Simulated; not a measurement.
# SnSe4Ru2Zn, PBE: a self-consistent calculation at fixed positions

Program: an electronic-structure code (development build), plane waves with its own PAW datasets. The cell is a known structure type with other elements put in, then strained and with its atoms displaced. It was generated, and needn't be a real material.

## Input

Lengths are in Å, energies in eV and positions fractional. Keys for the starting density, mixing and convergence are left out.

```yaml
crystal:
  lattice:
    - [-0.005072, 5.730264, 0.035589]
    - [5.744746, -0.005072, 0.001869]
    - [2.867974, 2.827128, -5.679418]
  atoms:
    - { symbol: Sn, position: [0.532278, 0.496661, 0.983414] }
    - { symbol: Se, position: [0.602671, 0.621121, 0.270659] }
    - { symbol: Se, position: [0.331926, 0.860584, 0.752806] }
    - { symbol: Se, position: [0.09837, 0.140081, 0.28289] }
    - { symbol: Se, position: [0.895147, 0.346721, 0.753172] }
    - { symbol: Ru, position: [0.751636, 0.240723, 0.472607], spin: 2, spin_axis: [0.71824, -0.60918, 0.33618] }
    - { symbol: Ru, position: [0.272081, 0.747753, 0.478277], spin: 2, spin_axis: [0.47655, -0.87898, 0.01719] }
    - { symbol: Zn, position: [0.970371, 0.002174, 0.038673] }
kpoints:
  mp_grid: { grid: [4, 4, 3], shift: [0.5, 0.5, 0.0] }
magnetization:
  noncollinear: true
  spin_orbit: false
scf:
  occupations: { method: gaussian, width: 0.1169 }
hamiltonian:
  pseudopotentials: { kind: paw }
  xc: pbe
basis:
  ecutwfc: 420
```

## Result

- Free energy: -42975.1213 eV per cell, -5371.8902 eV per atom (its zero depends on the PAW datasets)
- Energy extrapolated to zero smearing: -42975.1039 eV per cell
- Valence electrons: 122
- k-points at the start of the run: 24
- Spin: spinor wavefunctions, with every site's spin moment under 0.01 μB

Electrons near each atom are the smooth valence density's integral over a sphere (radii in Å: Sn 1.40, Se 1.40, Ru 1.40, Zn 1.40). The spheres may overlap, only waves up to 11 Å⁻¹ are summed, and the values aren't ionic charges.

| Atom | Electrons |
|---|---|
| Sn 1 | 12.36 |
| Se 2 | 15.45 |
| Se 3 | 15.10 |
| Se 4 | 15.47 |
| Se 5 | 15.16 |
| Ru 6 | 15.27 |
| Ru 7 | 15.27 |
| Zn 8 | 11.32 |

Long-wave Fourier components of the smooth valence density, as its integral over the cell times exp(-iG·r), in electrons:

| h k l | d, Å | Re | Im |
|---|---|---|---|
| 0 0 1 | 5.698 | -9.51 | -5.16 |
| 1 0 0 | 5.145 | 1.85 | 1.04 |
| 0 1 0 | 5.131 | -0.48 | -2.19 |
| 0 1 1 | 5.128 | -2.89 | -1.06 |
| 1 0 1 | 5.094 | 4.59 | 5.20 |
| 1 -1 0 | 4.061 | -4.41 | 8.68 |
| 1 1 1 | 4.053 | -4.71 | 1.75 |
| 1 -1 -1 | 3.320 | 29.6 | 39.2 |
| 1 1 0 | 3.317 | 45.6 | -46.1 |
| 1 -1 1 | 3.294 | 37.0 | -45.7 |
| 1 1 2 | 3.288 | 38.2 | 47.6 |
| 1 0 -1 | 3.184 | -3.19 | 3.07 |
| 0 1 -1 | 3.170 | -0.30 | 1.57 |
| 0 1 2 | 3.167 | 2.59 | -3.82 |

This state isn't known to be the ground state.
